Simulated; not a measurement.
# Mg8Ca4, a composed functional: a self-consistent calculation at fixed positions

Program: an electronic-structure code (development build), plane waves with its own PAW datasets. The cell is a known structure type with other elements put in, at an estimated volume, with no exact symmetry. It was generated, and needn't be a real material.

## Input

Lengths are in Å, energies in eV and positions fractional. Keys for the starting density, mixing and convergence are left out.

```yaml
crystal:
  lattice:
    - [3.17577431, 5.38658136, 0.00188827]
    - [-3.1048973, 5.34566084, 0.08107164]
    - [-0.12845458, 0.07769895, 10.30825912]
  atoms:
    - { symbol: Mg, position: [0.034624, 0.014196, 0.040694] }
    - { symbol: Mg, position: [0.036015, 0.011692, 0.522893] }
    - { symbol: Mg, position: [0.879664, 0.808132, 0.306701] }
    - { symbol: Mg, position: [0.167313, 0.66001, 0.746489] }
    - { symbol: Mg, position: [0.330099, 0.881695, 0.200653] }
    - { symbol: Mg, position: [0.080014, 0.214865, 0.77969] }
    - { symbol: Mg, position: [0.756622, 0.398929, 0.233241] }
    - { symbol: Mg, position: [0.65691, 0.180066, 0.807346] }
    - { symbol: Ca, position: [0.418815, 0.311594, 0.071192] }
    - { symbol: Ca, position: [0.717035, 0.593236, 0.609868] }
    - { symbol: Ca, position: [0.342798, 0.391255, 0.465227] }
    - { symbol: Ca, position: [0.680216, 0.662935, 0.956962] }
kpoints:
  mp_grid: { grid: [4, 4, 2], shift: [0.0, 0.0, 0.0] }
magnetization:
  spin_polarized: false
scf:
  occupations: { method: cold, width: 0.0598 }
  lower_state_search: "off"
hamiltonian:
  pseudopotentials: { kind: paw }
  xc:
    exchange: { pbe: { weight: 1.0, kappa: 1.246, mu: 0.1858 } }
    correlation: lyp
basis:
  ecutwfc: 420
```

## Result

- Free energy: -22615.3395 eV per cell, -1884.6116 eV per atom (its zero depends on the PAW datasets)
- Energy extrapolated to zero smearing: -22615.3392 eV per cell
- Valence electrons: 120
- k-points at the start of the run: 20
- Spin: not polarised

Electrons near each atom are the smooth valence density's integral over a sphere (radii in Å: Mg 1.40, Ca 1.40). The spheres may overlap, only waves up to 11 Å⁻¹ are summed, and the values aren't ionic charges.

| Atom | Electrons |
|---|---|
| Mg 1 | 9.02 |
| Mg 2 | 8.87 |
| Mg 3 | 8.84 |
| Mg 4 | 8.89 |
| Mg 5 | 9.01 |
| Mg 6 | 8.96 |
| Mg 7 | 8.93 |
| Mg 8 | 8.94 |
| Ca 9 | 8.45 |
| Ca 10 | 8.43 |
| Ca 11 | 8.37 |
| Ca 12 | 8.43 |

Long-wave Fourier components of the smooth valence density, as its integral over the cell times exp(-iG·r), in electrons:

| h k l | d, Å | Re | Im |
|---|---|---|---|
| 0 0 1 | 10.305 | 6.46 | 1.66 |
| 1 0 0 | 5.451 | 10.4 | 3.24 |
| 0 1 0 | 5.388 | 0.88 | -2.78 |
| 1 1 0 | 5.365 | 17.5 | -4.34 |
| 0 0 2 | 5.152 | -9.21 | -5.88 |
| 1 0 -1 | 4.847 | -9.69 | -3.61 |
| 0 1 1 | 4.833 | 13.5 | -9.64 |
| 1 0 1 | 4.791 | -5.93 | 8.29 |
| 1 1 1 | 4.789 | -1.93 | -7.46 |
| 1 1 -1 | 4.729 | 4.17 | -5.30 |
| 0 1 -1 | 4.718 | -1.67 | 0.08 |
| 0 1 2 | 3.780 | 5.94 | -2.49 |
| 1 0 -2 | 3.771 | 3.32 | -6.82 |
| 1 1 2 | 3.745 | -13.7 | -5.18 |

This state isn't known to be the ground state.
